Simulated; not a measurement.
# Br2H2Cl2, r2SCAN: a self-consistent calculation at fixed positions

Program: an electronic-structure code (development build), plane waves with its own PAW datasets. The cell is a known structure type with other elements put in, then strained and with its atoms displaced. It was generated, and needn't be a real material.

## Input

Lengths are in Å, energies in eV and positions fractional. Keys for the starting density, mixing and convergence are left out.

```yaml
crystal:
  lattice:
    - [4.158243, 0.013828, -0.089976]
    - [0.013828, 4.208188, -0.071466]
    - [-0.154191, -0.12247, 7.054012]
  atoms:
    - { symbol: Br, position: [0.974252, 0.501095, 0.163307] }
    - { symbol: Br, position: [0.471514, 0.993659, 0.859084] }
    - { symbol: H, position: [0.009437, 0.973541, 0.024422] }
    - { symbol: H, position: [0.455815, 0.547078, 0.046476] }
    - { symbol: Cl, position: [0.964648, 0.48049, 0.658412] }
    - { symbol: Cl, position: [0.421649, 0.990714, 0.32159] }
kpoints:
  mp_grid: { grid: [4, 4, 3], shift: [0.5, 0.5, 0.5] }
magnetization:
  spin_polarized: false
scf:
  occupations: { method: fermi_dirac, width: 0.0847 }
  lower_state_search: "off"
hamiltonian:
  pseudopotentials: { kind: paw }
  xc: r2scan
basis:
  ecutwfc: 500
```

## Result

- Free energy: -7780.0283 eV per cell, -1296.6714 eV per atom (its zero depends on the PAW datasets)
- Energy extrapolated to zero smearing: -7779.9366 eV per cell
- Valence electrons: 30
- k-points at the start of the run: 24
- Spin: not polarised

Electrons near each atom are the smooth valence density's integral over a sphere (radii in Å: Br 1.40, H 0.66, Cl 1.28). The spheres may overlap, only waves up to 11 Å⁻¹ are summed, and the values aren't ionic charges.

| Atom | Electrons |
|---|---|
| Br 1 | 5.79 |
| Br 2 | 5.77 |
| H 3 | 0.39 |
| H 4 | 0.39 |
| Cl 5 | 5.94 |
| Cl 6 | 5.99 |

Long-wave Fourier components of the smooth valence density, as its integral over the cell times exp(-iG·r), in electrons:

| h k l | d, Å | Re | Im |
|---|---|---|---|
| 0 0 1 | 7.046 | 2.30 | -1.19 |
| 0 1 0 | 4.206 | 0.07 | 0.22 |
| 1 0 0 | 4.155 | 0.48 | -1.53 |
| 0 1 -1 | 3.667 | 0.28 | 2.03 |
| 1 0 -1 | 3.649 | 0.65 | -1.10 |
| 0 1 1 | 3.559 | 1.53 | -0.93 |
| 0 0 2 | 3.523 | -5.50 | -0.69 |
| 1 0 1 | 3.513 | -2.61 | 1.25 |
| 1 1 0 | 2.964 | -10.4 | -3.90 |
| 1 -1 0 | 2.948 | -10.8 | -2.41 |
| 1 1 -1 | 2.788 | 1.31 | 0.80 |
| 0 1 -2 | 2.747 | 0.46 | -9.17 |
| 1 0 -2 | 2.747 | -2.41 | 9.14 |
| 1 -1 -1 | 2.726 | 1.82 | 0.48 |

This state isn't known to be the ground state.
